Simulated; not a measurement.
# BaB2O5Hg, LDA: a self-consistent calculation at fixed positions

Program: an electronic-structure code (development build), plane waves with its own PAW datasets. The cell is a slab in vacuum. It was generated, and needn't be a real material.

## Input

Lengths are in Å, energies in eV and positions fractional. Keys for the starting density, mixing and convergence are left out.

```yaml
crystal:
  lattice:
    - [5.865631, 0.0, 0.0]
    - [-2.085946, -5.485665, 0.0]
    - [0.0, 0.0, 20.13841489]
  atoms:
    - { symbol: Ba, position: [0.051493, 0.055949, 0.5779211] }
    - { symbol: B, position: [0.902688, 0.513414, 0.49707179] }
    - { symbol: B, position: [0.520733, 0.141804, 0.45939012] }
    - { symbol: O, position: [0.779661, 0.262055, 0.47622025] }
    - { symbol: O, position: [0.129817, 0.579362, 0.53079935] }
    - { symbol: O, position: [0.464053, 0.913696, 0.4220789] }
    - { symbol: O, position: [0.779194, 0.690709, 0.48630475] }
    - { symbol: O, position: [0.351316, 0.262961, 0.46883912] }
    - { symbol: Hg, position: [0.442435, 0.615614, 0.47898259] }
kpoints:
  mp_grid: { grid: [4, 4, 1], shift: [0.0, 0.0, 0.0] }
magnetization:
  spin_polarized: false
scf:
  occupations: { method: fermi_dirac }
  lower_state_search: "off"
hamiltonian:
  pseudopotentials: { kind: paw }
  xc: lda
efield:
  axis: 3
  dipole_correction: true
basis:
  ecutwfc: 420
```

## Result

- Free energy: -22377.8275 eV per cell, -2486.4253 eV per atom (its zero depends on the PAW datasets)
- Energy extrapolated to zero smearing: -22377.7583 eV per cell
- Valence electrons: 66
- k-points at the start of the run: 10
- Spin: not polarised

Electrons near each atom are the smooth valence density's integral over a sphere (radii in Å: Ba 1.40, B 1.15, O 0.95, Hg 1.40). The spheres may overlap, only waves up to 11 Å⁻¹ are summed, and the values aren't ionic charges.

| Atom | Electrons |
|---|---|
| Ba 1 | 7.26 |
| B 2 | 4.45 |
| B 3 | 4.42 |
| O 4 | 5.86 |
| O 5 | 5.78 |
| O 6 | 5.69 |
| O 7 | 5.81 |
| O 8 | 5.80 |
| Hg 9 | 19.29 |

Long-wave Fourier components of the smooth valence density, as its integral over the cell times exp(-iG·r), in electrons:

| h k l | d, Å | Re | Im |
|---|---|---|---|
| 0 0 1 | 20.138 | -62.7 | -3.28 |
| 0 0 2 | 10.069 | 54.0 | 7.01 |
| 0 0 3 | 6.713 | -42.4 | -10.9 |
| 0 1 0 | 5.486 | -10.1 | 7.23 |
| 1 0 0 | 5.483 | -12.7 | -5.56 |
| 0 1 1 | 5.293 | 12.7 | -5.96 |
| 0 1 -1 | 5.293 | 9.69 | -8.35 |
| 1 0 1 | 5.290 | 13.4 | 14.1 |
| 1 0 -1 | 5.290 | 11.6 | -4.16 |
| 0 0 4 | 5.035 | 30.6 | 14.2 |
| 1 -1 0 | 4.830 | 4.23 | 10.3 |
| 0 1 2 | 4.817 | -16.3 | 4.84 |
| 0 1 -2 | 4.817 | -11.5 | 8.95 |
| 1 0 2 | 4.815 | -13.5 | -19.6 |

This state isn't known to be the ground state.
